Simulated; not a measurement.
# Dy4I2Re4, r2SCAN +U: a self-consistent calculation at fixed positions

Program: an electronic-structure code (development build), plane waves with its own PAW datasets. The cell is a known structure type with other elements put in, then strained and with its atoms displaced. It was generated, and needn't be a real material.

## Input

Lengths are in Å, energies in eV and positions fractional. Keys for the starting density, mixing and convergence are left out.

```yaml
crystal:
  lattice:
    - [7.981225, -0.00078, 0.026231]
    - [-0.00078, 8.078584, -0.011854]
    - [0.012377, -0.005593, 3.807128]
  atoms:
    - { symbol: Dy, position: [0.170304, 0.675201, 0.510778] }
    - { symbol: Dy, position: [0.325188, 0.17678, 0.493658] }
    - { symbol: Dy, position: [0.83142, 0.332574, 0.495587] }
    - { symbol: Dy, position: [0.663434, 0.820608, 0.498154] }
    - { symbol: I, position: [0.009157, 0.007103, 0.013698] }
    - { symbol: I, position: [0.494748, 0.499991, 0.996178] }
    - { symbol: Re, position: [0.3754, 0.87373, 0.990447] }
    - { symbol: Re, position: [0.119458, 0.372523, 0.983493] }
    - { symbol: Re, position: [0.618058, 0.125279, 0.9951] }
    - { symbol: Re, position: [0.87418, 0.622885, 0.006448] }
kpoints:
  mp_grid: { grid: [3, 3, 5], shift: [0.0, 0.0, 0.5] }
magnetization:
  spin_polarized: false
scf:
  occupations: { method: fermi_dirac, width: 0.1284 }
hamiltonian:
  pseudopotentials: { kind: paw }
  xc: r2scan
  hubbard:
    projectors: all-electron-ortho-atomic
    sites: [{ species: I, l: p, u_eff: 2.46 }]
basis:
  ecutwfc: 500
```

## Result

- Free energy: -101025.0453 eV per cell, -10102.5045 eV per atom (its zero depends on the PAW datasets)
- Energy extrapolated to zero smearing: -101024.1681 eV per cell
- Valence electrons: 174
- k-points at the start of the run: 23
- Spin: not polarised

Electrons near each atom are the smooth valence density's integral over a sphere (radii in Å: Dy 1.40, I 1.40, Re 1.40). The spheres may overlap, only waves up to 11 Å⁻¹ are summed, and the values aren't ionic charges.

| Atom | Electrons |
|---|---|
| Dy 1 | 17.90 |
| Dy 2 | 17.91 |
| Dy 3 | 17.90 |
| Dy 4 | 17.89 |
| I 5 | 15.11 |
| I 6 | 15.11 |
| Re 7 | 13.48 |
| Re 8 | 13.49 |
| Re 9 | 13.43 |
| Re 10 | 13.48 |

Eigenvalues of the Hubbard occupation matrices (for one spin):

- I 5 5p: 0.78 0.79 0.90
- I 6 5p: 0.78 0.78 0.89

Long-wave Fourier components of the smooth valence density, as its integral over the cell times exp(-iG·r), in electrons:

| h k l | d, Å | Re | Im |
|---|---|---|---|
| 0 1 0 | 8.079 | -1.48 | -0.36 |
| 1 0 0 | 7.981 | -0.22 | -2.16 |
| 1 -1 0 | 5.678 | -11.5 | -0.27 |
| 1 1 0 | 5.677 | -12.8 | -3.93 |
| 0 2 0 | 4.039 | -10.5 | -0.58 |
| 2 0 0 | 3.990 | -5.21 | -1.48 |
| 0 0 1 | 3.807 | 6.27 | 0.67 |
| 1 -2 0 | 3.604 | 14.0 | 1.07 |
| 1 2 0 | 3.604 | -11.9 | -0.05 |
| 2 -1 0 | 3.578 | -14.1 | -2.63 |
| 2 1 0 | 3.578 | 15.7 | -3.75 |
| 0 1 -1 | 3.448 | 1.74 | 0.56 |
| 1 0 1 | 3.445 | 1.77 | -1.28 |
| 0 1 1 | 3.440 | 0.15 | -2.61 |

This state isn't known to be the ground state.
